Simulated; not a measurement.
# C6Sc2Al5Os, PBE: a self-consistent calculation at fixed positions

Program: an electronic-structure code (development build), plane waves with its own PAW datasets. The cell is a crystal's, with a point defect. It was generated, and needn't be a real material.

## Input

Lengths are in Å, energies in eV and positions fractional. Keys for the starting density, mixing and convergence are left out.

```yaml
crystal:
  lattice:
    - [3.429227, 0.011932, 0.006195]
    - [-1.70428, 2.944778, 0.001369]
    - [0.030977, 0.025789, 17.078607]
  atoms:
    - { symbol: C, position: [0.293442, 0.649962, 0.261129] }
    - { symbol: C, position: [0.645415, 0.24395, 0.751233] }
    - { symbol: C, position: [0.376294, 0.688394, 0.605662] }
    - { symbol: C, position: [0.64504, 0.310087, 0.09417] }
    - { symbol: C, position: [0.2861, 0.675485, 0.913707] }
    - { symbol: C, position: [0.601183, 0.22837, 0.414469] }
    - { symbol: Sc, position: [0.042537, 0.008868, 0.006912] }
    - { symbol: Sc, position: [0.061758, 0.042184, 0.491352] }
    - { symbol: Al, position: [0.393846, 0.694238, 0.126789] }
    - { symbol: Al, position: [0.660724, 0.351324, 0.62782] }
    - { symbol: Al, position: [0.303377, 0.653862, 0.371185] }
    - { symbol: Os, position: [0.706547, 0.390741, 0.87943] }
    - { symbol: Al, position: [0.341488, 0.676865, 0.749923] }
    - { symbol: Al, position: [0.68951, 0.386454, 0.250838] }
kpoints:
  mp_grid: { grid: [6, 6, 1], shift: [0.5, 0.0, 0.0] }
magnetization:
  spin_polarized: false
scf:
  occupations: { method: fermi_dirac }
  lower_state_search: "off"
hamiltonian:
  pseudopotentials: { kind: paw }
  xc: pbe
basis:
  ecutwfc: 420
```

## Result

- Free energy: -19848.3119 eV per cell, -1417.7366 eV per atom (its zero depends on the PAW datasets)
- Energy extrapolated to zero smearing: -19848.2491 eV per cell
- Valence electrons: 77
- k-points at the start of the run: 18
- Spin: not polarised

Electrons near each atom are the smooth valence density's integral over a sphere (radii in Å: C 1.06, Sc 1.40, Al 1.40, Os 1.40). The spheres may overlap, only waves up to 11 Å⁻¹ are summed, and the values aren't ionic charges.

| Atom | Electrons |
|---|---|
| C 1 | 4.10 |
| C 2 | 4.06 |
| C 3 | 3.83 |
| C 4 | 3.88 |
| C 5 | 4.06 |
| C 6 | 3.91 |
| Sc 7 | 9.79 |
| Sc 8 | 9.76 |
| Al 9 | 2.78 |
| Al 10 | 2.90 |
| Al 11 | 3.05 |
| Os 12 | 15.26 |
| Al 13 | 3.05 |
| Al 14 | 2.86 |

Long-wave Fourier components of the smooth valence density, as its integral over the cell times exp(-iG·r), in electrons:

| h k l | d, Å | Re | Im |
|---|---|---|---|
| 0 0 1 | 17.078 | 9.33 | 7.94 |
| 0 0 2 | 8.539 | 14.1 | 12.6 |
| 0 0 3 | 5.693 | -5.70 | 6.00 |
| 0 0 4 | 4.270 | 0.54 | 2.19 |
| 0 0 5 | 3.416 | -8.39 | -9.85 |
| 1 0 0 | 2.974 | 0.17 | 3.20 |
| 1 -1 0 | 2.956 | -1.53 | -9.48 |
| 0 1 0 | 2.951 | 0.34 | -7.97 |
| 1 0 1 | 2.932 | -6.45 | 4.31 |
| 1 0 -1 | 2.928 | 6.47 | 9.13 |
| 1 -1 1 | 2.913 | 1.96 | -10.3 |
| 1 -1 -1 | 2.912 | -7.34 | -3.73 |
| 0 1 1 | 2.909 | -2.27 | -6.65 |
| 0 1 -1 | 2.906 | -8.89 | 1.74 |

This state isn't known to be the ground state.
